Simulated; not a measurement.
# Er2Co4Si4, PBE +U: a self-consistent calculation at fixed positions

Program: an electronic-structure code (development build), plane waves with its own PAW datasets. The cell matches entry 2207083 of the Crystallography Open Database, at 0.966 times its volume per atom.

## Input

Lengths are in Å, energies in eV and positions fractional. Keys for the starting density, mixing and convergence are left out.

```yaml
crystal:
  lattice:
    - [0.0, 0.0, 9.59175845]
    - [-3.82919129, 3.82919129, 0.0]
    - [1.91459564, 1.91459564, -4.79587923]
  atoms:
    - { symbol: Er, position: [0.0, 0.0, 0.0], spin: 3.0 }
    - { symbol: Er, position: [0.5, 0.5, 0.0], spin: -3.0 }
    - { symbol: Co, position: [0.0, 0.75, 0.5], spin: 3.0 }
    - { symbol: Co, position: [0.5, 0.25, 0.5], spin: -3.0 }
    - { symbol: Co, position: [0.0, 0.25, 0.5], spin: 3.0 }
    - { symbol: Co, position: [0.5, 0.75, 0.5], spin: -3.0 }
    - { symbol: Si, position: [0.3745, 0.0, 0.0] }
    - { symbol: Si, position: [0.8745, 0.5, 0.0] }
    - { symbol: Si, position: [0.1255, 0.5, 0.0] }
    - { symbol: Si, position: [0.6255, 0.0, 0.0] }
kpoints:
  mp_grid: { grid: [4, 4, 7], shift: [0.5, 0.5, 0.0] }
magnetization:
  spin_polarized: true
scf:
  occupations: { method: fermi_dirac }
hamiltonian:
  pseudopotentials: { kind: paw }
  xc: pbe
  hubbard:
    projectors: all-electron-ortho-atomic
    sites:
      - { species: Co, l: d, u_eff: 2.54 }
      - { species: Er, l: f, u_eff: 6.26 }
basis:
  ecutwfc: 420
```

## Result

- Free energy: -47221.2500 eV per cell, -4722.1250 eV per atom (its zero depends on the PAW datasets)
- Energy extrapolated to zero smearing: -47221.1711 eV per cell
- Valence electrons: 128
- k-points at the start of the run: 28
- Spin: collinear
- Total spin moment of the cell: about 0.0 μB

Electrons near each atom are the smooth valence density's integral over a sphere (radii in Å: Er 1.40, Co 1.39, Si 1.40). The spheres may overlap, only waves up to 11 Å⁻¹ are summed, and the values aren't ionic charges. The spin moments are the program's own, from other spheres that don't overlap.

| Atom | Electrons | Spin moment, μB |
|---|---|---|
| Er 1 | 19.96 | 3.03 |
| Er 2 | 19.96 | -3.03 |
| Co 3 | 17.31 | 0.00 |
| Co 4 | 17.31 | 0.00 |
| Co 5 | 17.31 | 0.00 |
| Co 6 | 17.31 | 0.00 |
| Si 7 | 3.96 | 0.00 |
| Si 8 | 3.96 | 0.00 |
| Si 9 | 3.96 | 0.00 |
| Si 10 | 3.96 | 0.00 |

Long-wave Fourier components of the smooth valence density, as its integral over the cell times exp(-iG·r), in electrons:

| h k l | d, Å | Re | Im |
|---|---|---|---|
| 2 0 -1 | 4.796 | -23.9 | 0.00 |
| 1 1 -1 | 3.556 | 27.2 | 0.00 |
| 1 -1 -1 | 3.556 | 27.2 | 0.00 |
| 1 1 0 | 3.556 | 27.2 | 0.00 |
| 1 -1 0 | 3.556 | 27.2 | 0.00 |
| 0 2 0 | 2.708 | -18.2 | 0.00 |
| 0 0 1 | 2.708 | -18.2 | 0.00 |
| 3 1 -2 | 2.454 | 26.1 | 0.00 |
| 3 -1 -2 | 2.454 | 26.1 | 0.00 |
| 3 -1 -1 | 2.454 | 26.1 | 0.00 |
| 3 1 -1 | 2.454 | 26.1 | 0.00 |
| 4 0 -2 | 2.398 | 66.3 | 0.00 |
| 2 2 -1 | 2.358 | 67.3 | 0.00 |
| 2 -2 -1 | 2.358 | 67.3 | 0.00 |

This state isn't known to be the ground state. An open f shell has many self-consistent states, and a run often ends in a higher one.
